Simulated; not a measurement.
# KPd2PS4, r2SCAN: a self-consistent calculation at fixed positions

Program: an electronic-structure code (development build), plane waves with its own PAW datasets. The cell is a known structure type with other elements put in, then strained and with its atoms displaced. It was generated, and needn't be a real material.

## Input

Lengths are in Å, energies in eV and positions fractional. Keys for the starting density, mixing and convergence are left out.

```yaml
crystal:
  lattice:
    - [-3.347535, 3.388025, 4.024306]
    - [3.284301, -3.463648, 4.034387]
    - [3.256341, 3.372454, -4.085838]
  atoms:
    - { symbol: K, position: [0.515759, 0.526887, 0.002557] }
    - { symbol: Pd, position: [0.783617, 0.283984, 0.547373] }
    - { symbol: Pd, position: [0.24138, 0.749342, 0.491443] }
    - { symbol: P, position: [0.022721, 0.956022, 0.985923] }
    - { symbol: S, position: [0.339907, 0.331217, 0.38737] }
    - { symbol: S, position: [0.68322, 0.98595, 0.981793] }
    - { symbol: S, position: [0.005456, 0.944815, 0.644056] }
    - { symbol: S, position: [0.016732, 0.690912, 0.988909] }
kpoints:
  mp_grid: { grid: [4, 4, 4], shift: [0.5, 0.0, 0.5] }
magnetization:
  spin_polarized: false
scf:
  occupations: { method: fermi_dirac }
  lower_state_search: "off"
hamiltonian:
  pseudopotentials: { kind: paw }
  xc: r2scan
basis:
  ecutwfc: 500
```

## Result

- Free energy: -19897.0373 eV per cell, -2487.1297 eV per atom (its zero depends on the PAW datasets)
- Energy extrapolated to zero smearing: -19896.9771 eV per cell
- Valence electrons: 74
- k-points at the start of the run: 32
- Spin: not polarised

Electrons near each atom are the smooth valence density's integral over a sphere (radii in Å: K 1.40, Pd 1.40, P 1.39, S 1.32). The spheres may overlap, only waves up to 11 Å⁻¹ are summed, and the values aren't ionic charges.

| Atom | Electrons |
|---|---|
| K 1 | 7.86 |
| Pd 2 | 17.11 |
| Pd 3 | 17.18 |
| P 4 | 6.13 |
| S 5 | 5.31 |
| S 6 | 5.35 |
| S 7 | 5.53 |
| S 8 | 6.13 |

Long-wave Fourier components of the smooth valence density, as its integral over the cell times exp(-iG·r), in electrons:

| h k l | d, Å | Re | Im |
|---|---|---|---|
| 0 1 -1 | 5.226 | 0.42 | 3.17 |
| 1 0 0 | 5.130 | 5.09 | -0.37 |
| 1 0 -1 | 5.117 | 2.04 | 1.30 |
| 0 1 0 | 5.037 | -2.12 | 4.54 |
| 1 -1 0 | 4.765 | -15.3 | -3.21 |
| 0 0 1 | 4.635 | -16.6 | 5.12 |
| 1 1 -1 | 4.028 | -23.3 | 0.30 |
| 1 -1 1 | 3.379 | 26.4 | -1.74 |
| 1 -1 -1 | 3.269 | 24.5 | 4.14 |
| 0 2 -1 | 3.079 | 30.1 | -9.77 |
| 1 1 -2 | 3.078 | 29.9 | 9.54 |
| 2 0 -1 | 3.074 | 28.4 | -9.59 |
| 1 1 0 | 3.005 | 28.0 | 2.75 |
| 1 -2 1 | 2.850 | -1.75 | 3.34 |

This state isn't known to be the ground state.
